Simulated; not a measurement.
# ThSe, a composed functional: a self-consistent calculation at fixed positions

Program: an electronic-structure code (development build), plane waves with its own PAW datasets. The cell is a known structure type with other elements put in, at an estimated volume. It was generated, and needn't be a real material.

## Input

Lengths are in Å, energies in eV and positions fractional. Keys for the starting density, mixing and convergence are left out.

```yaml
crystal:
  lattice:
    - [0.0, 3.115616, 3.115616]
    - [3.115616, 0.0, 3.115616]
    - [3.115616, 3.115616, 0.0]
  atoms:
    - { symbol: Th, position: [0.0, 0.0, 0.0] }
    - { symbol: Se, position: [0.5, 0.5, 0.5] }
kpoints:
  mp_grid: { grid: [3, 3, 3], shift: [0, 0, 0] }
magnetization:
  spin_polarized: false
scf:
  occupations: { method: gaussian, width: 0.0248 }
hamiltonian:
  pseudopotentials: { kind: paw }
  xc: { preset: r2scan0, exx: 0.397 }
basis:
  ecutwfc: 500
```

## Result

The hybrid ran on the mesh above. Its free energy and density were then corrected to a 5×5×5 mesh, by adding the change that an r2SCAN run showed between the two meshes.

- Free energy: -18719.2737 eV per cell, -9359.6368 eV per atom (its zero depends on the PAW datasets)
- Valence electrons: 28
- k-points at the start of the run: 4
- Spin: not polarised

Electrons near each atom are the smooth valence density's integral over a sphere (radii in Å: Th 1.40, Se 1.40). The spheres may overlap, only waves up to 11 Å⁻¹ are summed, and the values aren't ionic charges.

| Atom | Electrons |
|---|---|
| Th 1 | 8.35 |
| Se 2 | 15.16 |

Long-wave Fourier components of the smooth valence density, as its integral over the cell times exp(-iG·r), in electrons:

| h k l | d, Å | Re | Im |
|---|---|---|---|
| 0 0 1 | 3.598 | -7.02 | 0.00 |
| 0 1 0 | 3.598 | -7.02 | 0.00 |
| 1 0 0 | 3.598 | -7.02 | 0.00 |
| 1 1 1 | 3.598 | -7.02 | 0.00 |
| 0 1 1 | 3.116 | 15.0 | 0.00 |
| 1 0 1 | 3.116 | 15.0 | 0.00 |
| 1 1 0 | 3.116 | 15.0 | 0.00 |
| 0 1 -1 | 2.203 | 10.2 | 0.00 |
| 1 0 -1 | 2.203 | 10.2 | 0.00 |
| 1 1 2 | 2.203 | 10.2 | 0.00 |
| 1 -1 0 | 2.203 | 10.2 | 0.00 |
| 1 2 1 | 2.203 | 10.2 | 0.00 |
| 2 1 1 | 2.203 | 10.2 | 0.00 |
| 0 1 2 | 1.879 | -6.50 | 0.00 |

This state isn't known to be the ground state.
